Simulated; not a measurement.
# AuMn3C, r2SCAN: a self-consistent calculation at fixed positions

Program: an electronic-structure code (development build), plane waves with its own PAW datasets. The cell is a known structure type with other elements put in, at an estimated volume. It was generated, and needn't be a real material.

## Input

Lengths are in Å, energies in eV and positions fractional. Keys for the starting density, mixing and convergence are left out.

```yaml
crystal:
  lattice:
    - [3.941524, 0.0, 0.0]
    - [0.0, 3.941524, 0.0]
    - [0.0, 0.0, 3.941524]
  atoms:
    - { symbol: Au, position: [0.0, 0.0, 0.0] }
    - { symbol: Mn, position: [0.0, 0.5, 0.5] }
    - { symbol: Mn, position: [0.5, 0.0, 0.5] }
    - { symbol: Mn, position: [0.5, 0.5, 0.0] }
    - { symbol: C, position: [0.5, 0.5, 0.5] }
kpoints:
  mp_grid: { grid: [5, 5, 5], shift: [0.5, 0.5, 0.5] }
magnetization:
  spin_polarized: false
scf:
  occupations: { method: fermi_dirac, width: 0.0372 }
  lower_state_search: "off"
hamiltonian:
  pseudopotentials: { kind: paw }
  xc: r2scan
basis:
  ecutwfc: 500
```

## Result

- Free energy: -25124.3205 eV per cell, -5024.8641 eV per atom (its zero depends on the PAW datasets)
- Energy extrapolated to zero smearing: -25124.2982 eV per cell
- Valence electrons: 68
- k-points at the start of the run: 10
- Spin: not polarised

Electrons near each atom are the smooth valence density's integral over a sphere (radii in Å: Au 1.40, Mn 1.40, C 1.06). The spheres may overlap, only waves up to 11 Å⁻¹ are summed, and the values aren't ionic charges.

| Atom | Electrons |
|---|---|
| Au 1 | 17.99 |
| Mn 2 | 14.89 |
| Mn 3 | 14.89 |
| Mn 4 | 14.89 |
| C 5 | 4.17 |

Long-wave Fourier components of the smooth valence density, as its integral over the cell times exp(-iG·r), in electrons:

| h k l | d, Å | Re | Im |
|---|---|---|---|
| 0 0 1 | 3.942 | -0.67 | 0.00 |
| 0 1 0 | 3.942 | -0.67 | 0.00 |
| 1 0 0 | 3.942 | -0.67 | 0.00 |
| 0 1 1 | 2.787 | 3.18 | 0.00 |
| 0 1 -1 | 2.787 | 3.18 | 0.00 |
| 1 0 1 | 2.787 | 3.18 | 0.00 |
| 1 0 -1 | 2.787 | 3.18 | 0.00 |
| 1 1 0 | 2.787 | 3.18 | 0.00 |
| 1 -1 0 | 2.787 | 3.18 | 0.00 |
| 1 1 1 | 2.276 | 32.2 | 0.00 |
| 1 1 -1 | 2.276 | 32.2 | 0.00 |
| 1 -1 1 | 2.276 | 32.2 | 0.00 |
| 1 -1 -1 | 2.276 | 32.2 | 0.00 |
| 0 0 2 | 1.971 | 30.0 | 0.00 |

This state isn't known to be the ground state.
